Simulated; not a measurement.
# Se4Ag2Al2, PBE: a self-consistent calculation at fixed positions

Program: an electronic-structure code (development build), plane waves with its own PAW datasets. The cell is a crystal's, with a point defect. It was generated, and needn't be a real material.

## Input

Lengths are in Å, energies in eV and positions fractional. Keys for the starting density, mixing and convergence are left out.

```yaml
crystal:
  lattice:
    - [-0.007978, 5.886154, 0.040865]
    - [6.097462, -0.007978, -0.049001]
    - [3.088963, 2.902209, -5.358819]
  atoms:
    - { symbol: Se, position: [0.003787, 0.008845, 0.965366] }
    - { symbol: Ag, position: [0.780613, 0.26738, 0.454185] }
    - { symbol: Se, position: [0.367997, 0.395231, 0.72702] }
    - { symbol: Se, position: [0.605733, 0.139681, 0.276028] }
    - { symbol: Ag, position: [0.867124, 0.871261, 0.727167] }
    - { symbol: Se, position: [0.143341, 0.591986, 0.294134] }
    - { symbol: Al, position: [0.559746, 0.53028, 0.981836] }
    - { symbol: Al, position: [0.26445, 0.808764, 0.445957] }
kpoints:
  mp_grid: { grid: [4, 4, 4], shift: [0.5, 0.5, 0.0] }
magnetization:
  spin_polarized: false
scf:
  occupations: { method: fermi_dirac }
  lower_state_search: "off"
hamiltonian:
  pseudopotentials: { kind: paw }
  xc: pbe
basis:
  ecutwfc: 420
```

## Result

- Free energy: -38130.7932 eV per cell, -4766.3491 eV per atom (its zero depends on the PAW datasets)
- Energy extrapolated to zero smearing: -38130.7355 eV per cell
- Valence electrons: 108
- k-points at the start of the run: 32
- Spin: not polarised

Electrons near each atom are the smooth valence density's integral over a sphere (radii in Å: Se 1.40, Ag 1.40, Al 1.40). The spheres may overlap, only waves up to 11 Å⁻¹ are summed, and the values aren't ionic charges.

| Atom | Electrons |
|---|---|
| Se 1 | 14.87 |
| Ag 2 | 18.35 |
| Se 3 | 14.94 |
| Se 4 | 15.34 |
| Ag 5 | 18.40 |
| Se 6 | 15.18 |
| Al 7 | 2.28 |
| Al 8 | 2.27 |

Long-wave Fourier components of the smooth valence density, as the integral over the cell of the density times exp(-iG·r), in electrons:

| h k l | d, Å | Re | Im |
|---|---|---|---|
| 0 0 1 | 5.354 | -12.6 | 1.00 |
| 0 1 1 | 5.336 | 4.11 | 18.9 |
| 0 1 0 | 5.261 | 8.56 | -14.8 |
| 1 0 0 | 5.188 | 14.6 | 14.2 |
| 1 0 1 | 5.128 | 8.32 | -6.13 |
| 1 -1 0 | 4.240 | 0.83 | 5.05 |
| 1 1 1 | 4.229 | -4.65 | -6.69 |
| 1 -1 -1 | 3.359 | 27.8 | -54.8 |
| 1 1 2 | 3.321 | 23.6 | -37.7 |
| 1 1 0 | 3.317 | 24.0 | 42.5 |
| 1 -1 1 | 3.290 | 25.5 | 51.0 |
| 0 1 2 | 3.102 | 16.7 | -9.17 |
| 1 0 -1 | 3.071 | 6.96 | -15.3 |
| 0 1 -1 | 3.059 | 21.3 | 6.02 |

This state isn't known to be the ground state.
